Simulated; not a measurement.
# Ca2Mn2Zn4, PBE: a self-consistent calculation at fixed positions

Program: an electronic-structure code (development build), plane waves with its own PAW datasets. The cell is a known structure type with other elements put in, at an estimated volume. It was generated, and needn't be a real material.

## Input

Lengths are in Å, energies in eV and positions fractional. Keys for the starting density, mixing and convergence are left out.

```yaml
crystal:
  lattice:
    - [3.851281, 0.0, 0.0]
    - [0.0, 3.851281, 0.0]
    - [0.0, 0.0, 9.482711]
  atoms:
    - { symbol: Ca, position: [0.0, 0.5, 0.724] }
    - { symbol: Ca, position: [0.5, 0.0, 0.276] }
    - { symbol: Mn, position: [0.0, 0.0, 0.0] }
    - { symbol: Mn, position: [0.5, 0.5, 0.0] }
    - { symbol: Zn, position: [0.0, 0.0, 0.5] }
    - { symbol: Zn, position: [0.5, 0.5, 0.5] }
    - { symbol: Zn, position: [0.0, 0.5, 0.1615] }
    - { symbol: Zn, position: [0.5, 0.0, 0.8385] }
kpoints:
  mp_grid: { grid: [5, 5, 2], shift: [0.0, 0.0, 0.0] }
magnetization:
  spin_polarized: false
scf:
  occupations: { method: fermi_dirac }
  lower_state_search: "off"
hamiltonian:
  pseudopotentials: { kind: paw }
  xc: pbe
basis:
  ecutwfc: 420
```

## Result

- Free energy: -24704.9565 eV per cell, -3088.1196 eV per atom (its zero depends on the PAW datasets)
- Energy extrapolated to zero smearing: -24704.8004 eV per cell
- Valence electrons: 98
- k-points at the start of the run: 12
- Spin: not polarised

Electrons near each atom are the smooth valence density's integral over a sphere (radii in Å: Ca 1.40, Mn 1.40, Zn 1.40). The spheres may overlap, only waves up to 11 Å⁻¹ are summed, and the values aren't ionic charges.

| Atom | Electrons |
|---|---|
| Ca 1 | 8.62 |
| Ca 2 | 8.62 |
| Mn 3 | 14.54 |
| Mn 4 | 14.54 |
| Zn 5 | 11.29 |
| Zn 6 | 11.29 |
| Zn 7 | 11.61 |
| Zn 8 | 11.61 |

Long-wave Fourier components of the smooth valence density, as its integral over the cell times exp(-iG·r), in electrons:

| h k l | d, Å | Re | Im |
|---|---|---|---|
| 0 0 1 | 9.483 | 15.0 | 0.00 |
| 0 0 2 | 4.741 | 22.6 | 0.00 |
| 0 1 1 | 3.568 | 0.00 | 2.98 |
| 0 1 -1 | 3.568 | 0.00 | -2.98 |
| 1 0 1 | 3.568 | 0.00 | -2.98 |
| 1 0 -1 | 3.568 | 0.00 | 2.98 |
| 0 0 3 | 3.161 | -7.87 | 0.00 |
| 0 1 2 | 2.989 | 0.00 | 18.6 |
| 0 1 -2 | 2.989 | 0.00 | -18.6 |
| 1 0 2 | 2.989 | 0.00 | -18.6 |
| 1 0 -2 | 2.989 | 0.00 | 18.6 |
| 1 1 0 | 2.723 | 9.12 | 0.00 |
| 1 -1 0 | 2.723 | 9.12 | 0.00 |
| 1 1 1 | 2.618 | -3.08 | 0.00 |

This state isn't known to be the ground state.
